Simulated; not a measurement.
# Sr2YReO6, r2SCAN +U: a self-consistent calculation at fixed positions

Program: an electronic-structure code (development build), plane waves with its own PAW datasets. The cell is a known structure type with other elements put in, at an estimated volume. It was generated, and needn't be a real material.

## Input

Lengths are in Å, energies in eV and positions fractional. Keys for the starting density, mixing and convergence are left out.

```yaml
crystal:
  lattice:
    - [0.0, 4.155403, 4.155403]
    - [4.155403, 0.0, 4.155403]
    - [4.155403, 4.155403, 0.0]
  atoms:
    - { symbol: Sr, position: [0.25, 0.25, 0.25] }
    - { symbol: Sr, position: [0.75, 0.75, 0.75] }
    - { symbol: "Y", position: [0.5, 0.5, 0.5] }
    - { symbol: Re, position: [0.0, 0.0, 0.0] }
    - { symbol: O, position: [0.75, 0.25, 0.25] }
    - { symbol: O, position: [0.25, 0.75, 0.25] }
    - { symbol: O, position: [0.25, 0.75, 0.75] }
    - { symbol: O, position: [0.75, 0.25, 0.75] }
    - { symbol: O, position: [0.25, 0.25, 0.75] }
    - { symbol: O, position: [0.75, 0.75, 0.25] }
kpoints:
  mp_grid: { grid: [4, 4, 4], shift: [0.0, 0.0, 0.0] }
magnetization:
  spin_polarized: false
scf:
  occupations: { method: methfessel_paxton, width: 0.2043 }
  lower_state_search: "off"
hamiltonian:
  pseudopotentials: { kind: paw }
  xc: r2scan
  hubbard: { projectors: atomic, sites: [{ species: Re, l: d, u_eff: 2.56 }] }
basis:
  ecutwfc: 500
```

## Result

- Free energy: -25270.0651 eV per cell, -2527.0065 eV per atom (its zero depends on the PAW datasets)
- Energy extrapolated to zero smearing: -25270.0671 eV per cell
- Valence electrons: 82
- k-points at the start of the run: 8
- Spin: not polarised

Electrons near each atom are the smooth valence density's integral over a sphere (radii in Å: Sr 1.40, Y 1.40, Re 1.40, O 0.95). The spheres may overlap, only waves up to 11 Å⁻¹ are summed, and the values aren't ionic charges.

| Atom | Electrons |
|---|---|
| Sr 1 | 7.93 |
| Sr 2 | 7.93 |
| Y 3 | 9.76 |
| Re 4 | 13.66 |
| O 5 | 5.71 |
| O 6 | 5.71 |
| O 7 | 5.71 |
| O 8 | 5.71 |
| O 9 | 5.71 |
| O 10 | 5.71 |

Eigenvalues of the Hubbard occupation matrices (for one spin):

- Re 4 5d: 0.60 0.60 0.66 0.66 0.66

Long-wave Fourier components of the smooth valence density, as its integral over the cell times exp(-iG·r), in electrons:

| h k l | d, Å | Re | Im |
|---|---|---|---|
| 0 0 1 | 4.798 | 3.46 | 0.00 |
| 0 1 0 | 4.798 | 3.46 | 0.00 |
| 1 0 0 | 4.798 | 3.46 | 0.00 |
| 1 1 1 | 4.798 | 3.46 | 0.00 |
| 0 1 1 | 4.155 | 15.7 | 0.00 |
| 1 0 1 | 4.155 | 15.7 | 0.00 |
| 1 1 0 | 4.155 | 15.7 | 0.00 |
| 0 1 -1 | 2.938 | 13.1 | 0.00 |
| 1 0 -1 | 2.938 | 13.1 | 0.00 |
| 1 1 2 | 2.938 | 13.1 | 0.00 |
| 1 2 1 | 2.938 | 13.1 | 0.00 |
| 1 -1 0 | 2.938 | 13.1 | 0.00 |
| 2 1 1 | 2.938 | 13.1 | 0.00 |
| 0 1 2 | 2.506 | 2.26 | 0.00 |

This state isn't known to be the ground state.
